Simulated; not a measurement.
# Si2Cl2Sc2Pt, r2SCAN: a self-consistent calculation at fixed positions

Program: an electronic-structure code (development build), plane waves with its own PAW datasets. The cell is a crystal's, with a point defect. It was generated, and needn't be a real material.

## Input

Lengths are in Å, energies in eV and positions fractional. Keys for the starting density, mixing and convergence are left out.

```yaml
crystal:
  lattice:
    - [3.853818, -0.016813, 0.000271]
    - [-0.016813, 3.889229, -0.016618]
    - [0.000617, -0.037769, 8.80449]
  atoms:
    - { symbol: Si, position: [0.026826, 0.983339, 0.036011] }
    - { symbol: Si, position: [0.552392, 0.503801, 0.980979] }
    - { symbol: Cl, position: [0.957406, 0.538405, 0.622923] }
    - { symbol: Cl, position: [0.492935, 0.965448, 0.392606] }
    - { symbol: Sc, position: [0.024642, 0.476845, 0.233591] }
    - { symbol: Sc, position: [0.541467, 0.949454, 0.753041] }
    - { symbol: Pt, position: [0.96509, 0.491067, 0.846556] }
kpoints:
  mp_grid: { grid: [5, 5, 2], shift: [0.0, 0.0, 0.5] }
magnetization:
  spin_polarized: true
scf:
  occupations: { method: fermi_dirac }
hamiltonian:
  pseudopotentials: { kind: paw }
  xc: r2scan
total_charge: 1
basis:
  ecutwfc: 500
```

## Result

- Free energy: -20277.5893 eV per cell, -2896.7985 eV per atom (its zero depends on the PAW datasets)
- Energy extrapolated to zero smearing: -20277.5753 eV per cell
- Valence electrons: 61
- k-points at the start of the run: 25
- Spin: collinear, with every site's spin moment under 0.01 μB

Electrons near each atom are the smooth valence density's integral over a sphere (radii in Å: Si 1.40, Cl 1.28, Sc 1.40, Pt 1.40). The spheres may overlap, only waves up to 11 Å⁻¹ are summed, and the values aren't ionic charges.

| Atom | Electrons |
|---|---|
| Si 1 | 3.37 |
| Si 2 | 4.36 |
| Cl 3 | 6.74 |
| Cl 4 | 6.14 |
| Sc 5 | 9.25 |
| Sc 6 | 9.54 |
| Pt 7 | 18.07 |

Long-wave Fourier components of the smooth valence density, as its integral over the cell times exp(-iG·r), in electrons:

| h k l | d, Å | Re | Im |
|---|---|---|---|
| 0 0 1 | 8.804 | 8.02 | 14.0 |
| 0 0 2 | 4.402 | -15.4 | 11.3 |
| 0 1 0 | 3.889 | -13.2 | 2.94 |
| 1 0 0 | 3.854 | 12.6 | 5.02 |
| 0 1 -1 | 3.569 | -5.33 | 0.90 |
| 0 1 1 | 3.546 | -10.9 | -4.30 |
| 1 0 1 | 3.530 | 1.66 | 2.29 |
| 1 0 -1 | 3.530 | 14.1 | -0.10 |
| 0 0 3 | 2.935 | -7.74 | 1.46 |
| 0 1 -2 | 2.927 | 3.84 | 1.91 |
| 0 1 2 | 2.902 | 4.60 | -3.08 |
| 1 0 2 | 2.900 | -5.79 | -0.45 |
| 1 0 -2 | 2.900 | -2.67 | -2.29 |
| 1 -1 0 | 2.749 | -24.2 | 1.82 |

This state isn't known to be the ground state.
